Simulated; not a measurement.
# W3Hf2, a composed functional: a self-consistent calculation at fixed positions

Program: an electronic-structure code (development build), plane waves with its own PAW datasets. The cell is a crystal's, with a point defect. It was generated, and needn't be a real material.

## Input

Lengths are in Å, energies in eV and positions fractional. Keys for the starting density, mixing and convergence are left out.

```yaml
crystal:
  lattice:
    - [-0.142497, 3.864848, 3.818754]
    - [3.726547, -0.171446, 3.847704]
    - [3.590639, 3.757889, -0.035537]
  atoms:
    - { symbol: W, position: [0.615395, 0.61815, 0.629994] }
    - { symbol: W, position: [0.622229, 0.630895, 0.126561] }
    - { symbol: W, position: [0.653526, 0.10212, 0.644841] }
    - { symbol: Hf, position: [0.019777, 0.980769, 0.005598] }
    - { symbol: Hf, position: [0.261956, 0.248673, 0.239458] }
kpoints:
  mp_grid: { grid: [2, 2, 3], shift: [0, 0, 0] }
magnetization:
  spin_polarized: false
scf:
  occupations: { method: fermi_dirac }
hamiltonian:
  pseudopotentials: { kind: paw }
  xc:
    exchange: pbe
    correlation: pbe
    exx: { coeff: 0.276, omega: 0.218 }
basis:
  ecutwfc: 420
```

## Result

The hybrid ran on the mesh above. Its free energy and density were then corrected to a 4×4×4 mesh, by adding the change that a PBE run showed between the two meshes.

- Free energy: -62596.6267 eV per cell, -12519.3253 eV per atom (its zero depends on the PAW datasets)
- Valence electrons: 94
- k-points at the start of the run: 8
- Spin: not polarised

Electrons near each atom are the smooth valence density's integral over a sphere (radii in Å: W 1.40, Hf 1.40). The spheres may overlap, only waves up to 11 Å⁻¹ are summed, and the values aren't ionic charges.

| Atom | Electrons |
|---|---|
| W 1 | 12.50 |
| W 2 | 12.46 |
| W 3 | 12.43 |
| Hf 4 | 23.75 |
| Hf 5 | 23.75 |

Long-wave Fourier components of the smooth valence density, as its integral over the cell times exp(-iG·r), in electrons:

| h k l | d, Å | Re | Im |
|---|---|---|---|
| 0 1 0 | 4.543 | 14.9 | -10.3 |
| 1 0 0 | 4.500 | -1.56 | -1.32 |
| 0 0 1 | 4.331 | 16.3 | -13.5 |
| 1 1 1 | 4.279 | 11.9 | 14.9 |
| 1 0 1 | 3.889 | -2.89 | -11.9 |
| 1 1 0 | 3.851 | 1.14 | -7.89 |
| 0 1 1 | 3.723 | 0.39 | 9.15 |
| 1 -1 0 | 2.793 | 39.2 | -2.76 |
| 0 1 -1 | 2.759 | 26.2 | 0.57 |
| 2 1 1 | 2.713 | 37.8 | -6.87 |
| 1 0 -1 | 2.680 | 37.7 | -3.60 |
| 1 2 1 | 2.673 | 25.7 | 0.41 |
| 1 1 2 | 2.596 | 25.0 | -1.86 |
| 1 -1 1 | 2.394 | 15.7 | -23.4 |

This state isn't known to be the ground state.
